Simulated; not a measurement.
# Mo2HoN2, PBE +U: a self-consistent calculation at fixed positions

Program: an electronic-structure code (development build), plane waves with its own PAW datasets. The cell is a known structure type with other elements put in, at an estimated volume. It was generated, and needn't be a real material.

## Input

Lengths are in Å, energies in eV and positions fractional. Keys for the starting density, mixing and convergence are left out.

```yaml
crystal:
  lattice:
    - [0.0, 3.78556531, 0.0]
    - [3.78556531, 0.0, 0.0]
    - [1.89278266, 1.89278266, -5.1562821]
  atoms:
    - { symbol: Mo, position: [0.3861, 0.3861, 0.2278], spin: 2.0 }
    - { symbol: Mo, position: [0.6139, 0.6139, 0.7722], spin: 2.0 }
    - { symbol: Ho, position: [0.0, 0.0, 0.0], spin: 4.0 }
    - { symbol: "N", position: [0.75, 0.25, 0.5] }
    - { symbol: "N", position: [0.25, 0.75, 0.5] }
kpoints:
  mp_grid: { grid: [5, 5, 4], shift: [0.0, 0.0, 0.5] }
magnetization:
  spin_polarized: true
scf:
  occupations: { method: gaussian, width: 0.0124 }
hamiltonian:
  pseudopotentials: { kind: paw }
  xc: pbe
  hubbard:
    projectors: all-electron-ortho-atomic
    sites:
      - { species: Ho, l: f, u_eff: 3.2 }
      - { species: Mo, l: d, u_eff: 2.46 }
basis:
  ecutwfc: 420
```

## Result

- Free energy: -21988.9896 eV per cell, -4397.7979 eV per atom (its zero depends on the PAW datasets)
- Energy extrapolated to zero smearing: -21988.9895 eV per cell
- Valence electrons: 59
- k-points at the start of the run: 50 (the crystal's symmetry wasn't imposed)
- Spin: collinear
- Total spin moment of the cell: about 4.0 μB

Electrons near each atom are the smooth valence density's integral over a sphere (radii in Å: Mo 1.40, Ho 1.40, N 1.02). The spheres may overlap, only waves up to 11 Å⁻¹ are summed, and the values aren't ionic charges. The spin moments are the program's own, from other spheres that don't overlap.

| Atom | Electrons | Spin moment, μB |
|---|---|---|
| Mo 1 | 12.81 | 0.88 |
| Mo 2 | 12.81 | -0.91 |
| Ho 3 | 19.08 | 3.95 |
| N 4 | 4.59 | 0.02 |
| N 5 | 4.59 | 0.02 |

Long-wave Fourier components of the smooth valence density, as its integral over the cell times exp(-iG·r), in electrons:

| h k l | d, Å | Re | Im |
|---|---|---|---|
| 0 0 1 | 5.156 | 12.0 | 0.00 |
| 0 1 1 | 3.554 | 1.25 | 0.00 |
| 1 0 1 | 3.554 | 1.25 | 0.00 |
| 0 1 0 | 3.554 | 1.25 | 0.00 |
| 1 0 0 | 3.554 | 1.25 | 0.00 |
| 1 1 1 | 2.677 | 19.8 | 0.01 |
| 1 -1 0 | 2.677 | 19.8 | 0.00 |
| 0 0 2 | 2.578 | 5.90 | 0.00 |
| 0 1 2 | 2.545 | 18.7 | -0.01 |
| 1 0 2 | 2.545 | 18.7 | -0.01 |
| 0 1 -1 | 2.545 | 18.7 | 0.01 |
| 1 0 -1 | 2.545 | 18.7 | 0.01 |
| 1 1 2 | 2.376 | 18.0 | 0.00 |
| 1 -1 1 | 2.376 | 18.0 | 0.00 |

This state isn't known to be the ground state. An open f shell has many self-consistent states, and a run often ends in a higher one.
